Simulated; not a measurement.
# Ag2Ge8Re4, PBE: a self-consistent calculation at fixed positions

Program: an electronic-structure code (development build), plane waves with its own PAW datasets. The cell is a known structure type with other elements put in, then strained and with its atoms displaced. It was generated, and needn't be a real material.

## Input

Lengths are in Å, energies in eV and positions fractional. Keys for the starting density, mixing and convergence are left out.

```yaml
crystal:
  lattice:
    - [3.790617, 0.065765, -0.067503]
    - [1.607082, -16.141042, 0.219426]
    - [0.067342, 0.05763, -3.850009]
  atoms:
    - { symbol: Ag, position: [0.747372, 0.498283, 0.740478] }
    - { symbol: Ag, position: [0.252837, 0.504204, 0.244375] }
    - { symbol: Ge, position: [0.477784, 0.051615, 0.75351] }
    - { symbol: Ge, position: [0.523761, 0.951123, 0.251784] }
    - { symbol: Ge, position: [0.21641, 0.594706, 0.747383] }
    - { symbol: Ge, position: [0.792499, 0.407205, 0.249097] }
    - { symbol: Ge, position: [0.883688, 0.231752, 0.735827] }
    - { symbol: Ge, position: [0.117369, 0.768411, 0.241897] }
    - { symbol: Ge, position: [0.617577, 0.769546, 0.754613] }
    - { symbol: Ge, position: [0.390367, 0.230176, 0.23435] }
    - { symbol: Re, position: [0.344394, 0.347782, 0.741084] }
    - { symbol: Re, position: [0.668574, 0.650935, 0.249836] }
    - { symbol: Re, position: [0.044202, 0.904897, 0.750306] }
    - { symbol: Re, position: [0.942543, 0.101714, 0.252975] }
kpoints:
  mp_grid: { grid: [5, 2, 5], shift: [0.5, 0.0, 0.0] }
magnetization:
  spin_polarized: false
scf:
  occupations: { method: fermi_dirac }
  lower_state_search: "off"
hamiltonian:
  pseudopotentials: { kind: paw }
  xc: pbe
basis:
  ecutwfc: 420
```

## Result

- Free energy: -93003.0685 eV per cell, -6643.0763 eV per atom (its zero depends on the PAW datasets)
- Energy extrapolated to zero smearing: -93002.8479 eV per cell
- Valence electrons: 210
- k-points at the start of the run: 26
- Spin: not polarised

Electrons near each atom are the smooth valence density's integral over a sphere (radii in Å: Ag 1.40, Ge 1.40, Re 1.40). The spheres may overlap, only waves up to 11 Å⁻¹ are summed, and the values aren't ionic charges.

| Atom | Electrons |
|---|---|
| Ag 1 | 18.65 |
| Ag 2 | 18.64 |
| Ge 3 | 13.02 |
| Ge 4 | 13.01 |
| Ge 5 | 13.35 |
| Ge 6 | 13.33 |
| Ge 7 | 13.06 |
| Ge 8 | 13.03 |
| Ge 9 | 13.03 |
| Ge 10 | 13.06 |
| Re 11 | 13.51 |
| Re 12 | 13.52 |
| Re 13 | 13.33 |
| Re 14 | 13.36 |

Long-wave Fourier components of the smooth valence density, as its integral over the cell times exp(-iG·r), in electrons:

| h k l | d, Å | Re | Im |
|---|---|---|---|
| 0 1 0 | 16.161 | -20.6 | -0.36 |
| 0 2 0 | 8.081 | 15.8 | -1.51 |
| 0 3 0 | 5.387 | -14.3 | 1.03 |
| 0 4 0 | 4.040 | 26.9 | 0.37 |
| 0 0 1 | 3.847 | -0.15 | -0.02 |
| 1 0 0 | 3.776 | -8.55 | 1.57 |
| 0 1 -1 | 3.768 | 0.83 | 0.81 |
| 1 1 0 | 3.747 | -1.25 | 1.05 |
| 0 1 1 | 3.718 | 0.88 | 1.45 |
| 1 -1 0 | 3.612 | -4.13 | -0.14 |
| 1 2 0 | 3.535 | -6.54 | 0.27 |
| 0 2 -1 | 3.514 | 4.67 | -0.34 |
| 0 2 1 | 3.434 | -6.39 | -0.07 |
| 1 -2 0 | 3.318 | -4.72 | -0.35 |

This state isn't known to be the ground state.
